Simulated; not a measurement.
# ReRb2Cl6, PBEsol +U with spin-orbit coupling: a self-consistent calculation at fixed positions

Program: an electronic-structure code (development build), plane waves with its own PAW datasets. The cell is a known structure type with other elements put in, at an estimated volume. It was generated, and needn't be a real material.

## Input

Lengths are in Å, energies in eV and positions fractional. Keys for the starting density, mixing and convergence are left out.

```yaml
crystal:
  lattice:
    - [0.0, 5.11668178, 5.11668178]
    - [5.11668178, 0.0, 5.11668178]
    - [5.11668178, 5.11668178, 0.0]
  atoms:
    - { symbol: Re, position: [0.0, 0.0, 0.0] }
    - { symbol: Rb, position: [0.25, 0.25, 0.25] }
    - { symbol: Rb, position: [0.75, 0.75, 0.75] }
    - { symbol: Cl, position: [0.7695417, 0.2304583, 0.2304583] }
    - { symbol: Cl, position: [0.2304583, 0.7695417, 0.7695417] }
    - { symbol: Cl, position: [0.2304583, 0.7695417, 0.2304583] }
    - { symbol: Cl, position: [0.7695417, 0.2304583, 0.7695417] }
    - { symbol: Cl, position: [0.2304583, 0.2304583, 0.7695417] }
    - { symbol: Cl, position: [0.7695417, 0.7695417, 0.2304583] }
kpoints:
  mp_grid: { grid: [3, 3, 3], shift: [0.0, 0.0, 0.0] }
magnetization:
  noncollinear: true
  spin_orbit: true
scf:
  occupations: { method: fermi_dirac }
hamiltonian:
  pseudopotentials: { kind: paw_fr }
  xc: pbesol
  hubbard:
    projectors: all-electron-ortho-atomic
    sites: [{ species: Re, l: d, u_eff: 3.8 }]
basis:
  ecutwfc: 420
```

## Result

- Free energy: -23571.1925 eV per cell, -2619.0214 eV per atom (its zero depends on the PAW datasets)
- Energy extrapolated to zero smearing: -23571.1243 eV per cell
- Valence electrons: 75
- k-points at the start of the run: 14 (the crystal's symmetry wasn't imposed)
- Spin: spinor wavefunctions, with every site's spin moment under 0.01 μB

Electrons near each atom are the smooth valence density's integral over a sphere (radii in Å: Re 1.40, Rb 1.40, Cl 1.28). The spheres may overlap, only waves up to 11 Å⁻¹ are summed, and the values aren't ionic charges.

| Atom | Electrons |
|---|---|
| Re 1 | 13.63 |
| Rb 2 | 7.42 |
| Rb 3 | 7.42 |
| Cl 4 | 6.24 |
| Cl 5 | 6.24 |
| Cl 6 | 6.23 |
| Cl 7 | 6.23 |
| Cl 8 | 6.24 |
| Cl 9 | 6.24 |

Eigenvalues of the Hubbard occupation matrices (spin and orbital together):

- Re 1 5d: 0.21 0.21 0.40 0.40 0.41 0.41 0.71 0.71 0.98 0.98

Long-wave Fourier components of the smooth valence density, as its integral over the cell times exp(-iG·r), in electrons:

| h k l | d, Å | Re | Im |
|---|---|---|---|
| 0 0 1 | 5.908 | 16.8 | 0.00 |
| 0 1 0 | 5.908 | 16.8 | 0.00 |
| 1 0 0 | 5.908 | 16.8 | 0.00 |
| 1 1 1 | 5.908 | 16.8 | 0.00 |
| 0 1 1 | 5.117 | 10.1 | 0.00 |
| 1 0 1 | 5.117 | 10.2 | 0.00 |
| 1 1 0 | 5.117 | 10.1 | 0.00 |
| 1 2 1 | 3.618 | 11.5 | 0.00 |
| 2 1 1 | 3.618 | 11.5 | 0.00 |
| 0 1 -1 | 3.618 | 11.5 | 0.00 |
| 1 0 -1 | 3.618 | 11.5 | 0.00 |
| 1 1 2 | 3.618 | 11.5 | 0.00 |
| 1 -1 0 | 3.618 | 11.5 | 0.00 |
| 0 1 2 | 3.086 | 7.46 | 0.00 |

A later search on this cell and these settings reached a state 116 meV per atom lower, so the state above isn't the ground state.
